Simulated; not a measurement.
# HgCe, PBE0: a self-consistent calculation at fixed positions

Program: an electronic-structure code (development build), plane waves with its own PAW datasets. The cell is a known structure type with other elements put in, at an estimated volume. It was generated, and needn't be a real material.

## Input

Lengths are in Å, energies in eV and positions fractional. Keys for the starting density, mixing and convergence are left out.

```yaml
crystal:
  lattice:
    - [3.862607, 0.0, 0.0]
    - [0.0, 3.862607, 0.0]
    - [0.0, 0.0, 3.862607]
  atoms:
    - { symbol: Hg, position: [0.0, 0.0, 0.0] }
    - { symbol: Ce, position: [0.5, 0.5, 0.5] }
kpoints:
  mp_grid: { grid: [3, 3, 3], shift: [0, 0, 0] }
magnetization:
  spin_polarized: false
scf:
  occupations: { method: fermi_dirac }
hamiltonian:
  pseudopotentials: { kind: paw }
  xc: pbe0
basis:
  ecutwfc: 420
```

## Result

The hybrid ran on the mesh above. Its free energy and density were then corrected to a 5×5×5 mesh, by adding the change that a PBE run showed between the two meshes.

- Free energy: -20391.3514 eV per cell, -10195.6757 eV per atom (its zero depends on the PAW datasets)
- Valence electrons: 32
- Spin: not polarised

Electrons near each atom are the smooth valence density's integral over a sphere (radii in Å: Hg 1.40, Ce 1.40). The spheres may overlap, only waves up to 11 Å⁻¹ are summed, and the values aren't ionic charges.

| Atom | Electrons |
|---|---|
| Hg 1 | 18.67 |
| Ce 2 | 9.21 |

Long-wave Fourier components of the smooth valence density, as its integral over the cell times exp(-iG·r), in electrons:

| h k l | d, Å | Re | Im |
|---|---|---|---|
| 0 0 1 | 3.863 | 8.54 | 0.00 |
| 0 1 0 | 3.863 | 8.57 | 0.00 |
| 1 0 0 | 3.863 | 8.54 | 0.00 |
| 0 1 1 | 2.731 | 15.2 | 0.00 |
| 0 1 -1 | 2.731 | 15.2 | 0.00 |
| 1 0 1 | 2.731 | 15.3 | 0.00 |
| 1 0 -1 | 2.731 | 15.3 | 0.00 |
| 1 1 0 | 2.731 | 15.2 | 0.00 |
| 1 -1 0 | 2.731 | 15.2 | 0.00 |
| 1 1 1 | 2.230 | 6.65 | 0.00 |
| 1 1 -1 | 2.230 | 6.65 | 0.00 |
| 1 -1 1 | 2.230 | 6.65 | 0.00 |
| 1 -1 -1 | 2.230 | 6.65 | 0.00 |
| 0 0 2 | 1.931 | 8.54 | 0.00 |

A later search on this cell and these settings reached a lower state, so the state above isn't the ground state.
